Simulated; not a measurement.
# Co2F4, PBEsol: a self-consistent calculation at fixed positions

Program: an electronic-structure code (development build), plane waves with its own PAW datasets. The cell is a known structure type with other elements put in, at an estimated volume. It was generated, and needn't be a real material.

## Input

Lengths are in Å, energies in eV and positions fractional. Keys for the starting density, mixing and convergence are left out.

```yaml
crystal:
  lattice:
    - [2.935966, 0.0, 0.0]
    - [0.0, 4.00916, 0.0]
    - [0.0, 0.0, 4.763193]
  atoms:
    - { symbol: Co, position: [0.0, 0.0, 0.0] }
    - { symbol: Co, position: [0.5, 0.5, 0.5] }
    - { symbol: F, position: [0.0, 0.22, 0.36] }
    - { symbol: F, position: [0.5, 0.28, 0.86] }
    - { symbol: F, position: [0.0, 0.78, 0.64] }
    - { symbol: F, position: [0.5, 0.72, 0.14] }
kpoints:
  mp_grid: { grid: [6, 5, 4], shift: [0.0, 0.0, 0.0] }
magnetization:
  spin_polarized: false
scf:
  occupations: { method: fermi_dirac, width: 0.0938 }
  lower_state_search: "off"
hamiltonian:
  pseudopotentials: { kind: paw }
  xc: pbesol
basis:
  ecutwfc: 420
```

## Result

- Free energy: -13384.1828 eV per cell, -2230.6971 eV per atom (its zero depends on the PAW datasets)
- Energy extrapolated to zero smearing: -13384.0788 eV per cell
- Valence electrons: 62
- k-points at the start of the run: 36
- Spin: not polarised

Electrons near each atom are the smooth valence density's integral over a sphere (radii in Å: Co 1.39, F 0.96). The spheres may overlap, only waves up to 11 Å⁻¹ are summed, and the values aren't ionic charges.

| Atom | Electrons |
|---|---|
| Co 1 | 17.21 |
| Co 2 | 17.21 |
| F 3 | 6.73 |
| F 4 | 6.73 |
| F 5 | 6.73 |
| F 6 | 6.73 |

Long-wave Fourier components of the smooth valence density, as the integral over the cell of the density times exp(-iG·r), in electrons:

| h k l | d, Å | Re | Im |
|---|---|---|---|
| 0 1 1 | 3.067 | 22.6 | 0.00 |
| 0 1 -1 | 3.067 | 22.6 | 0.00 |
| 1 0 1 | 2.499 | 10.3 | 0.00 |
| 1 0 -1 | 2.499 | 10.3 | 0.00 |
| 0 0 2 | 2.382 | 18.5 | 0.00 |
| 1 1 0 | 2.369 | 25.4 | 0.00 |
| 1 -1 0 | 2.369 | 25.4 | 0.00 |
| 1 1 1 | 2.121 | -12.7 | 0.00 |
| 1 1 -1 | 2.121 | 12.7 | 0.00 |
| 1 -1 1 | 2.121 | 12.7 | 0.00 |
| 1 -1 -1 | 2.121 | -12.7 | 0.00 |
| 0 1 2 | 2.048 | 15.6 | 0.00 |
| 0 1 -2 | 2.048 | -15.6 | 0.00 |
| 0 2 0 | 2.005 | 4.62 | 0.00 |

This state isn't known to be the ground state. Spin polarisation was switched off, and a magnetic state may lie much lower.
